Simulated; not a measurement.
# Sn, a composed functional: a self-consistent calculation at fixed positions

Program: an electronic-structure code (development build), plane waves with its own PAW datasets. The system is an isolated atom, molecule or cluster in a periodic box.

## Input

Lengths are in Å, energies in eV and positions fractional. Keys for the starting density, mixing and convergence are left out.

```yaml
crystal:
  lattice:
    - [9.732751, 0.0, 0.0]
    - [0.0, 9.732751, 0.0]
    - [0.0, 0.0, 9.732751]
  atoms:
    - { symbol: Sn, position: [0.5, 0.5, 0.5], spin: 2.0 }
kpoints:
  mp_grid: { grid: [1, 1, 1], shift: [0.0, 0.0, 0.0] }
magnetization:
  spin_polarized: true
scf:
  occupations: { method: fermi_dirac, width: 0.0616 }
hamiltonian:
  pseudopotentials: { kind: paw }
  xc:
    exchange: { pbe: { weight: 1.0, kappa: 1.287, mu: 0.1046 } }
    correlation: pbe
basis:
  ecutwfc: 420
```

## Result

- Free energy: -5921.1693 eV per cell, -5921.1693 eV per atom (its zero depends on the PAW datasets)
- Energy extrapolated to zero smearing: -5921.1105 eV per cell
- Valence electrons: 14
- k-points at the start of the run: 1
- Spin: collinear
- Total spin moment of the cell: about 2.0 μB

Electrons near each atom are the smooth valence density's integral over a sphere (radii in Å: Sn 1.40). The spheres may overlap, only waves up to 11 Å⁻¹ are summed, and the values aren't ionic charges. The spin moments are the program's own, from other spheres that don't overlap.

| Atom | Electrons | Spin moment, μB |
|---|---|---|
| Sn 1 | 11.98 | 2.00 |

Long-wave Fourier components of the smooth valence density, as its integral over the cell times exp(-iG·r), in electrons:

| h k l | d, Å | Re | Im |
|---|---|---|---|
| 0 0 1 | 9.733 | -13.1 | 0.00 |
| 0 1 0 | 9.733 | -13.1 | 0.00 |
| 1 0 0 | 9.733 | -13.1 | 0.00 |
| 0 1 1 | 6.882 | 12.3 | 0.00 |
| 0 1 -1 | 6.882 | 12.3 | 0.00 |
| 1 0 1 | 6.882 | 12.3 | 0.00 |
| 1 0 -1 | 6.882 | 12.3 | 0.00 |
| 1 1 0 | 6.882 | 12.3 | 0.00 |
| 1 -1 0 | 6.882 | 12.3 | 0.00 |
| 1 1 1 | 5.619 | -11.6 | 0.00 |
| 1 1 -1 | 5.619 | -11.6 | 0.00 |
| 1 -1 1 | 5.619 | -11.6 | 0.00 |
| 1 -1 -1 | 5.619 | -11.6 | 0.00 |
| 0 0 2 | 4.866 | 11.0 | 0.00 |

This state isn't known to be the ground state.
